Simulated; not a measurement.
# O, PBE: a self-consistent calculation at fixed positions

Program: an electronic-structure code (development build), plane waves with its own PAW datasets. The system is an isolated atom, molecule or cluster in a periodic box.

## Input

Lengths are in Å, energies in eV and positions fractional. Keys for the starting density, mixing and convergence are left out.

```yaml
crystal:
  lattice:
    - [8.90284, 0.0, 0.0]
    - [0.0, 11.565652, 0.0]
    - [0.0, 0.0, 11.611798]
  atoms:
    - { symbol: O, position: [0.375352, 0.71377, 0.134309] }
kpoints:
  mp_grid: { grid: [1, 1, 1], shift: [0.0, 0.0, 0.0] }
magnetization:
  spin_polarized: false
scf:
  occupations: { method: fermi_dirac }
  lower_state_search: "off"
hamiltonian:
  pseudopotentials: { kind: paw }
  xc: pbe
basis:
  ecutwfc: 420
```

## Result

- Free energy: -560.3395 eV per cell, -560.3395 eV per atom (its zero depends on the PAW datasets)
- Energy extrapolated to zero smearing: -560.1485 eV per cell
- Valence electrons: 6
- k-points at the start of the run: 1
- Spin: not polarised

Electrons near each atom are the smooth valence density's integral over a sphere (radii in Å: O 0.95). The spheres may overlap, only waves up to 11 Å⁻¹ are summed, and the values aren't ionic charges.

| Atom | Electrons |
|---|---|
| O 1 | 5.00 |

Long-wave Fourier components of the smooth valence density, as its integral over the cell times exp(-iG·r), in electrons:

| h k l | d, Å | Re | Im |
|---|---|---|---|
| 0 0 1 | 11.612 | 3.88 | -4.37 |
| 0 1 0 | 11.566 | -1.32 | 5.69 |
| 1 0 0 | 8.903 | -4.07 | -4.05 |
| 0 1 1 | 8.194 | 3.29 | 4.64 |
| 0 1 -1 | 8.194 | -5.00 | 2.72 |
| 1 0 1 | 7.065 | -5.58 | 0.34 |
| 1 0 -1 | 7.065 | 0.32 | -5.58 |
| 1 1 0 | 7.055 | 4.73 | -2.97 |
| 1 -1 0 | 7.055 | -2.95 | 4.75 |
| 1 1 1 | 6.029 | 0.91 | -5.37 |
| 1 1 -1 | 6.029 | 5.23 | 1.53 |
| 1 -1 1 | 6.029 | 1.55 | 5.22 |
| 1 -1 -1 | 6.029 | -5.37 | 0.93 |
| 0 0 2 | 5.806 | -0.63 | -5.37 |

This state isn't known to be the ground state.
